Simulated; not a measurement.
# Ge4Pt4Se4, r2SCAN: a self-consistent calculation at fixed positions

Program: an electronic-structure code (development build), plane waves with its own PAW datasets. The cell is strained, with displaced atoms. It was generated, and needn't be a real material.

## Input

Lengths are in Å, energies in eV and positions fractional. Keys for the starting density, mixing and convergence are left out.

```yaml
crystal:
  lattice:
    - [6.116283, -0.079325, -0.030688]
    - [-0.080077, 6.047777, 0.033822]
    - [-0.030571, 0.033377, 6.067154]
  atoms:
    - { symbol: Ge, position: [0.376633, 0.153219, 0.609563] }
    - { symbol: Ge, position: [0.613262, 0.857517, 0.116632] }
    - { symbol: Ge, position: [0.110204, 0.139253, 0.111352] }
    - { symbol: Ge, position: [0.896208, 0.863891, 0.604801] }
    - { symbol: Pt, position: [0.007212, 0.733349, 0.005332] }
    - { symbol: Pt, position: [0.970943, 0.243354, 0.48378] }
    - { symbol: Pt, position: [0.491315, 0.741822, 0.507404] }
    - { symbol: Pt, position: [0.508063, 0.286384, 0.983014] }
    - { symbol: Se, position: [0.605466, 0.36063, 0.400812] }
    - { symbol: Se, position: [0.385889, 0.623324, 0.895725] }
    - { symbol: Se, position: [0.865271, 0.375792, 0.896599] }
    - { symbol: Se, position: [0.101105, 0.621647, 0.36813] }
kpoints:
  mp_grid: { grid: [3, 3, 3], shift: [0.0, 0.0, 0.5] }
magnetization:
  spin_polarized: false
scf:
  occupations: { method: fermi_dirac }
  lower_state_search: "off"
hamiltonian:
  pseudopotentials: { kind: paw }
  xc: r2scan
basis:
  ecutwfc: 500
```

## Result

- Free energy: -89275.8699 eV per cell, -7439.6558 eV per atom (its zero depends on the PAW datasets)
- Energy extrapolated to zero smearing: -89275.8641 eV per cell
- Valence electrons: 192
- k-points at the start of the run: 14
- Spin: not polarised

Electrons near each atom are the smooth valence density's integral over a sphere (radii in Å: Ge 1.40, Pt 1.40, Se 1.40). The spheres may overlap, only waves up to 11 Å⁻¹ are summed, and the values aren't ionic charges.

| Atom | Electrons |
|---|---|
| Ge 1 | 13.05 |
| Ge 2 | 12.90 |
| Ge 3 | 12.94 |
| Ge 4 | 13.01 |
| Pt 5 | 17.27 |
| Pt 6 | 17.22 |
| Pt 7 | 17.11 |
| Pt 8 | 17.34 |
| Se 9 | 15.39 |
| Se 10 | 15.50 |
| Se 11 | 15.42 |
| Se 12 | 15.35 |

Long-wave Fourier components of the smooth valence density, as the integral over the cell of the density times exp(-iG·r), in electrons:

| h k l | d, Å | Re | Im |
|---|---|---|---|
| 1 0 0 | 6.114 | -0.14 | 2.76 |
| 0 0 1 | 6.067 | 0.73 | -2.05 |
| 0 1 0 | 6.046 | -13.9 | -1.44 |
| 1 -1 0 | 4.356 | -1.35 | -2.37 |
| 1 0 -1 | 4.328 | 0.51 | 4.65 |
| 0 1 1 | 4.306 | -4.49 | 1.95 |
| 1 0 1 | 4.286 | -0.26 | -7.30 |
| 0 1 -1 | 4.259 | -7.72 | 3.16 |
| 1 1 0 | 4.244 | 10.0 | 1.69 |
| 1 -1 -1 | 3.564 | -3.11 | -13.6 |
| 1 -1 1 | 3.514 | 2.62 | -7.70 |
| 1 1 1 | 3.479 | 0.83 | 12.3 |
| 1 1 -1 | 3.476 | -0.22 | 5.91 |
| 2 0 0 | 3.057 | 55.5 | 3.59 |

This state isn't known to be the ground state.
